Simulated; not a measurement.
# B12Pd6Ce4, a composed functional: a self-consistent calculation at fixed positions

Program: an electronic-structure code (development build), plane waves with its own PAW datasets. The cell is a slab in vacuum. It was generated, and needn't be a real material.

## Input

Lengths are in Å, energies in eV and positions fractional. Keys for the starting density, mixing and convergence are left out.

```yaml
crystal:
  lattice:
    - [3.731857, 0.0, 0.0]
    - [0.035721, 6.337202, 0.0]
    - [0.0, 0.0, 28.7549599]
  atoms:
    - { symbol: B, position: [0.584754, 0.363717, 0.30106167] }
    - { symbol: B, position: [0.454914, 0.243914, 0.52135217] }
    - { symbol: B, position: [0.512766, 0.52208, 0.49161326] }
    - { symbol: B, position: [0.464827, 0.362957, 0.70439882] }
    - { symbol: B, position: [0.441403, 0.990382, 0.38091327] }
    - { symbol: B, position: [0.478863, 0.907896, 0.59206589] }
    - { symbol: B, position: [0.465021, 0.859283, 0.4280985] }
    - { symbol: B, position: [0.445995, 0.710308, 0.63759543] }
    - { symbol: Pd, position: [0.514621, 0.006025, 0.29560118] }
    - { symbol: Pd, position: [0.496134, 0.873911, 0.50496663] }
    - { symbol: B, position: [0.501002, 0.368444, 0.36739758] }
    - { symbol: B, position: [0.476151, 0.131918, 0.587249] }
    - { symbol: B, position: [0.494358, 0.537565, 0.41963993] }
    - { symbol: B, position: [0.478138, 0.41068, 0.6409636] }
    - { symbol: Pd, position: [0.967903, 0.160016, 0.33637714] }
    - { symbol: Pd, position: [0.96979, 0.054255, 0.55710509] }
    - { symbol: Pd, position: [0.965739, 0.691968, 0.45700308] }
    - { symbol: Pd, position: [0.945661, 0.565908, 0.67760361] }
    - { symbol: Ce, position: [0.005811, 0.175921, 0.44028153] }
    - { symbol: Ce, position: [0.973718, 0.044339, 0.6572274] }
    - { symbol: Ce, position: [0.995706, 0.679732, 0.34861212] }
    - { symbol: Ce, position: [0.998194, 0.536809, 0.56375621] }
kpoints:
  mp_grid: { grid: [5, 3, 1], shift: [0.5, 0.0, 0.0] }
magnetization:
  spin_polarized: false
scf:
  occupations: { method: methfessel_paxton, width: 0.0157 }
  lower_state_search: "off"
hamiltonian:
  pseudopotentials: { kind: paw }
  xc:
    exchange: { pbe: { weight: 1.0, kappa: 1.299, mu: 0.1587 } }
    correlation: lyp
efield:
  axis: 3
  dipole_correction: true
basis:
  ecutwfc: 420
```

## Result

- Free energy: -69441.7982 eV per cell, -3156.4454 eV per atom (its zero depends on the PAW datasets)
- Energy extrapolated to zero smearing: -69441.7979 eV per cell
- Valence electrons: 192
- k-points at the start of the run: 8
- Spin: not polarised

Electrons near each atom are the smooth valence density's integral over a sphere (radii in Å: B 1.15, Pd 1.40, Ce 1.40). The spheres may overlap, only waves up to 11 Å⁻¹ are summed, and the values aren't ionic charges.

| Atom | Electrons |
|---|---|
| B 1 | 2.50 |
| B 2 | 2.66 |
| B 3 | 2.74 |
| B 4 | 2.42 |
| B 5 | 2.90 |
| B 6 | 3.38 |
| B 7 | 3.12 |
| B 8 | 2.79 |
| Pd 9 | 17.45 |
| Pd 10 | 17.63 |
| B 11 | 2.76 |
| B 12 | 3.42 |
| B 13 | 2.77 |
| B 14 | 2.76 |
| Pd 15 | 17.68 |
| Pd 16 | 17.77 |
| Pd 17 | 17.65 |
| Pd 18 | 17.34 |
| Ce 19 | 9.35 |
| Ce 20 | 9.33 |
| Ce 21 | 9.33 |
| Ce 22 | 9.30 |

Long-wave Fourier components of the smooth valence density, as its integral over the cell times exp(-iG·r), in electrons:

| h k l | d, Å | Re | Im |
|---|---|---|---|
| 0 0 1 | 28.755 | -135 | -12.8 |
| 0 0 2 | 14.377 | 25.9 | 6.78 |
| 0 0 3 | 9.585 | 29.9 | 9.50 |
| 0 0 4 | 7.189 | -2.94 | -13.9 |
| 0 1 0 | 6.337 | 26.2 | 8.52 |
| 0 1 1 | 6.189 | -26.6 | -35.6 |
| 0 1 -1 | 6.189 | -11.0 | 10.7 |
| 0 1 2 | 5.799 | 10.1 | 29.6 |
| 0 1 -2 | 5.799 | 2.86 | 8.53 |
| 0 0 5 | 5.751 | -41.5 | 2.63 |
| 0 1 3 | 5.286 | 7.00 | 4.53 |
| 0 1 -3 | 5.286 | -14.8 | -44.4 |
| 0 0 6 | 4.793 | 38.3 | 6.83 |
| 0 1 4 | 4.754 | -12.9 | -24.3 |

This state isn't known to be the ground state.
